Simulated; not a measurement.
# SiF2Cl, r2SCAN: a self-consistent calculation at fixed positions

Program: an electronic-structure code (development build), plane waves with its own PAW datasets. The system is an isolated atom, molecule or cluster in a periodic box.

## Input

Lengths are in Å, energies in eV and positions fractional. Keys for the starting density, mixing and convergence are left out.

```yaml
crystal:
  lattice:
    - [11.701739, 0.0, 0.0]
    - [0.0, 12.551967, 0.0]
    - [0.0, 0.0, 10.87465]
  atoms:
    - { symbol: Si, position: [0.527528666, 0.529344769, 0.490226072] }
    - { symbol: F, position: [0.598815661, 0.625990536, 0.431697035] }
    - { symbol: F, position: [0.401184339, 0.563646902, 0.568302965] }
    - { symbol: Cl, position: [0.572488926, 0.374009464, 0.469195794] }
kpoints:
  mp_grid: { grid: [1, 1, 1], shift: [0.0, 0.0, 0.0] }
magnetization:
  spin_polarized: false
scf:
  occupations: { method: fermi_dirac }
  lower_state_search: "off"
hamiltonian:
  pseudopotentials: { kind: paw }
  xc: r2scan
total_charge: 1
basis:
  ecutwfc: 500
```

## Result

- Free energy: -3336.7945 eV per cell, -834.1986 eV per atom (its zero depends on the PAW datasets)
- Energy extrapolated to zero smearing: -3336.7945 eV per cell
- Valence electrons: 24
- k-points at the start of the run: 1
- Spin: not polarised

Electrons near each atom are the smooth valence density's integral over a sphere (radii in Å: Si 1.40, F 0.96, Cl 1.28). The spheres may overlap, only waves up to 11 Å⁻¹ are summed, and the values aren't ionic charges.

| Atom | Electrons |
|---|---|
| Si 1 | 4.67 |
| F 2 | 6.73 |
| F 3 | 6.64 |
| Cl 4 | 6.15 |

Long-wave Fourier components of the smooth valence density, as its integral over the cell times exp(-iG·r), in electrons:

| h k l | d, Å | Re | Im |
|---|---|---|---|
| 0 1 0 | 12.552 | -18.7 | 3.52 |
| 1 0 0 | 11.702 | -19.9 | 3.30 |
| 0 0 1 | 10.875 | -21.7 | -1.40 |
| 1 1 0 | 8.559 | 16.1 | -4.10 |
| 1 -1 0 | 8.559 | 15.0 | 1.08 |
| 0 1 1 | 8.219 | 17.1 | -2.59 |
| 0 1 -1 | 8.219 | 16.8 | -3.35 |
| 1 0 1 | 7.966 | 21.9 | -1.86 |
| 1 0 -1 | 7.966 | 14.1 | -4.26 |
| 1 1 1 | 6.726 | -17.8 | 4.68 |
| 1 1 -1 | 6.726 | -11.6 | 2.50 |
| 1 -1 1 | 6.726 | -16.5 | -2.54 |
| 1 -1 -1 | 6.726 | -10.5 | 1.09 |
| 0 2 0 | 6.276 | 6.72 | -6.26 |

This state isn't known to be the ground state.
